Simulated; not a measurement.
# Li2Eu2O4, PBE: a self-consistent calculation at fixed positions

Program: an electronic-structure code (development build), plane waves with its own PAW datasets. The cell is a known structure type with other elements put in, at an estimated volume. It was generated, and needn't be a real material.

## Input

Lengths are in Å, energies in eV and positions fractional. Keys for the starting density, mixing and convergence are left out.

```yaml
crystal:
  lattice:
    - [1.66841387, 2.88977487, 0.0]
    - [-3.33682774, 5.77954974, 0.0]
    - [-1.66841387, 0.96325464, 5.45407028]
  atoms:
    - { symbol: Li, position: [0.5, 0.0, 0.5] }
    - { symbol: Li, position: [0.5, 0.5, 0.5] }
    - { symbol: Eu, position: [0.0, 0.0, 0.0] }
    - { symbol: Eu, position: [0.0, 0.5, 0.0] }
    - { symbol: O, position: [0.264, 0.236, 0.792] }
    - { symbol: O, position: [0.264, 0.736, 0.792] }
    - { symbol: O, position: [0.736, 0.264, 0.208] }
    - { symbol: O, position: [0.736, 0.764, 0.208] }
kpoints:
  mp_grid: { grid: [6, 4, 4], shift: [0.0, 0.5, 0.5] }
magnetization:
  spin_polarized: true
scf:
  occupations: { method: fermi_dirac, width: 0.0458 }
hamiltonian:
  pseudopotentials: { kind: paw }
  xc: pbe
basis:
  ecutwfc: 420
```

## Result

- Free energy: -20220.4162 eV per cell, -2527.5520 eV per atom (its zero depends on the PAW datasets)
- Energy extrapolated to zero smearing: -20220.3898 eV per cell
- Valence electrons: 64
- k-points at the start of the run: 48
- Spin: collinear
- Total spin moment of the cell: about 12.0 μB

Electrons near each atom are the smooth valence density's integral over a sphere (radii in Å: Li 1.40, Eu 1.40, O 0.95). The spheres may overlap, only waves up to 11 Å⁻¹ are summed, and the values aren't ionic charges. The spin moments are the program's own, from other spheres that don't overlap.

| Atom | Electrons | Spin moment, μB |
|---|---|---|
| Li 1 | 2.47 | 0.00 |
| Li 2 | 2.47 | 0.00 |
| Eu 3 | 15.18 | 5.88 |
| Eu 4 | 15.18 | 5.88 |
| O 5 | 5.70 | -0.09 |
| O 6 | 5.70 | -0.09 |
| O 7 | 5.70 | -0.09 |
| O 8 | 5.70 | -0.09 |

Long-wave Fourier components of the smooth valence density, as the integral over the cell of the density times exp(-iG·r), in electrons:

| h k l | d, Å | Re | Im |
|---|---|---|---|
| 0 0 1 | 5.454 | 28.8 | 0.00 |
| 0 2 1 | 2.846 | 13.3 | 0.00 |
| 1 0 0 | 2.846 | 13.3 | 0.00 |
| 1 2 0 | 2.846 | 13.3 | 0.00 |
| 0 0 2 | 2.727 | 6.43 | 0.00 |
| 0 2 0 | 2.725 | 4.34 | 0.00 |
| 1 0 -1 | 2.725 | 4.34 | 0.00 |
| 1 2 1 | 2.725 | 4.34 | 0.00 |
| 1 0 1 | 2.360 | 32.2 | 0.00 |
| 1 2 -1 | 2.360 | 32.2 | 0.00 |
| 0 2 2 | 2.360 | 32.2 | 0.00 |
| 0 2 -1 | 2.166 | 4.45 | 0.00 |
| 1 0 -2 | 2.166 | 4.45 | 0.00 |
| 1 2 2 | 2.166 | 4.45 | 0.00 |

This state isn't known to be the ground state.
